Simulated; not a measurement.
# Co2SnNb, PBE: a self-consistent calculation at fixed positions

Program: an electronic-structure code (development build), plane waves with its own PAW datasets. The cell is a known structure type with other elements put in, then strained and with its atoms displaced. It was generated, and needn't be a real material.

## Input

Lengths are in Å, energies in eV and positions fractional. Keys for the starting density, mixing and convergence are left out.

```yaml
crystal:
  lattice:
    - [-0.017056, 3.088799, 3.090567]
    - [3.072664, -0.007301, 3.080812]
    - [3.069046, 3.075427, -0.003684]
  atoms:
    - { symbol: Co, position: [0.246903, 0.258982, 0.254857] }
    - { symbol: Co, position: [0.757501, 0.74109, 0.735654] }
    - { symbol: Sn, position: [0.991518, 0.013091, 0.005081] }
    - { symbol: Nb, position: [0.501296, 0.486887, 0.508433] }
kpoints:
  mp_grid: { grid: [5, 5, 5], shift: [0.5, 0.0, 0.0] }
magnetization:
  spin_polarized: false
scf:
  occupations: { method: fermi_dirac }
  lower_state_search: "off"
hamiltonian:
  pseudopotentials: { kind: paw }
  xc: pbe
basis:
  ecutwfc: 420
```

## Result

- Free energy: -20829.1723 eV per cell, -5207.2931 eV per atom (its zero depends on the PAW datasets)
- Energy extrapolated to zero smearing: -20829.0810 eV per cell
- Valence electrons: 61
- k-points at the start of the run: 63
- Spin: not polarised

Electrons near each atom are the smooth valence density's integral over a sphere (radii in Å: Co 1.39, Sn 1.40, Nb 1.40). The spheres may overlap, only waves up to 11 Å⁻¹ are summed, and the values aren't ionic charges.

| Atom | Electrons |
|---|---|
| Co 1 | 16.95 |
| Co 2 | 16.96 |
| Sn 3 | 12.50 |
| Nb 4 | 11.32 |

Long-wave Fourier components of the smooth valence density, as its integral over the cell times exp(-iG·r), in electrons:

| h k l | d, Å | Re | Im |
|---|---|---|---|
| 1 0 0 | 3.577 | 2.21 | 0.55 |
| 0 1 0 | 3.562 | -0.24 | -1.44 |
| 0 0 1 | 3.556 | -0.34 | 0.08 |
| 1 1 1 | 3.550 | 3.58 | -0.70 |
| 1 1 0 | 3.087 | -10.4 | 0.65 |
| 1 0 1 | 3.086 | -10.4 | -0.67 |
| 0 1 1 | 3.079 | -10.2 | -1.51 |
| 1 -1 0 | 2.187 | 30.6 | 0.12 |
| 1 0 -1 | 2.185 | 30.6 | -0.21 |
| 2 1 1 | 2.185 | 30.7 | 0.05 |
| 0 1 -1 | 2.180 | 30.6 | -0.34 |
| 1 2 1 | 2.176 | 30.3 | -0.07 |
| 1 1 2 | 2.172 | 30.3 | 0.26 |
| 2 0 1 | 1.866 | 1.45 | 0.58 |

This state isn't known to be the ground state.
